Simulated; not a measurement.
# CdO6, BLYP: a self-consistent calculation at fixed positions

Program: an electronic-structure code (development build), plane waves with its own PAW datasets. The system is an isolated atom, molecule or cluster in a periodic box.

## Input

Lengths are in Å, energies in eV and positions fractional. Keys for the starting density, mixing and convergence are left out.

```yaml
crystal:
  lattice:
    - [12.694385, 0.0, 0.0]
    - [0.0, 12.694385, 0.0]
    - [0.0, 0.0, 12.694385]
  atoms:
    - { symbol: Cd, position: [0.5, 0.5, 0.5] }
    - { symbol: O, position: [0.352446132, 0.5, 0.5] }
    - { symbol: O, position: [0.5, 0.352446132, 0.5] }
    - { symbol: O, position: [0.5, 0.5, 0.352446132] }
    - { symbol: O, position: [0.5, 0.5, 0.647553868] }
    - { symbol: O, position: [0.5, 0.647553868, 0.5] }
    - { symbol: O, position: [0.647553868, 0.5, 0.5] }
kpoints:
  mp_grid: { grid: [1, 1, 1], shift: [0.0, 0.0, 0.0] }
magnetization:
  spin_polarized: false
scf:
  occupations: { method: fermi_dirac }
  lower_state_search: "off"
hamiltonian:
  pseudopotentials: { kind: paw }
  xc: blyp
basis:
  ecutwfc: 420
```

## Result

- Free energy: -11656.3798 eV per cell, -1665.1971 eV per atom (its zero depends on the PAW datasets)
- Energy extrapolated to zero smearing: -11656.2641 eV per cell
- Valence electrons: 56
- k-points at the start of the run: 1
- Spin: not polarised

Electrons near each atom are the smooth valence density's integral over a sphere (radii in Å: Cd 1.40, O 0.95). The spheres may overlap, only waves up to 11 Å⁻¹ are summed, and the values aren't ionic charges.

| Atom | Electrons |
|---|---|
| Cd 1 | 20.63 |
| O 2 | 5.29 |
| O 3 | 5.29 |
| O 4 | 5.29 |
| O 5 | 5.29 |
| O 6 | 5.29 |
| O 7 | 5.29 |

Long-wave Fourier components of the smooth valence density, as its integral over the cell times exp(-iG·r), in electrons:

| h k l | d, Å | Re | Im |
|---|---|---|---|
| 0 0 1 | 12.694 | -49.9 | 0.00 |
| 0 1 0 | 12.694 | -49.9 | 0.00 |
| 1 0 0 | 12.694 | -49.9 | 0.00 |
| 0 1 1 | 8.976 | 44.1 | 0.00 |
| 0 1 -1 | 8.976 | 44.1 | 0.00 |
| 1 0 1 | 8.976 | 44.1 | 0.00 |
| 1 0 -1 | 8.976 | 44.1 | 0.00 |
| 1 1 0 | 8.976 | 44.1 | 0.00 |
| 1 -1 0 | 8.976 | 44.1 | 0.00 |
| 1 1 1 | 7.329 | -38.6 | 0.00 |
| 1 1 -1 | 7.329 | -38.6 | 0.00 |
| 1 -1 1 | 7.329 | -38.6 | 0.00 |
| 1 -1 -1 | 7.329 | -38.6 | 0.00 |
| 0 0 2 | 6.347 | 36.8 | 0.00 |

This state isn't known to be the ground state.
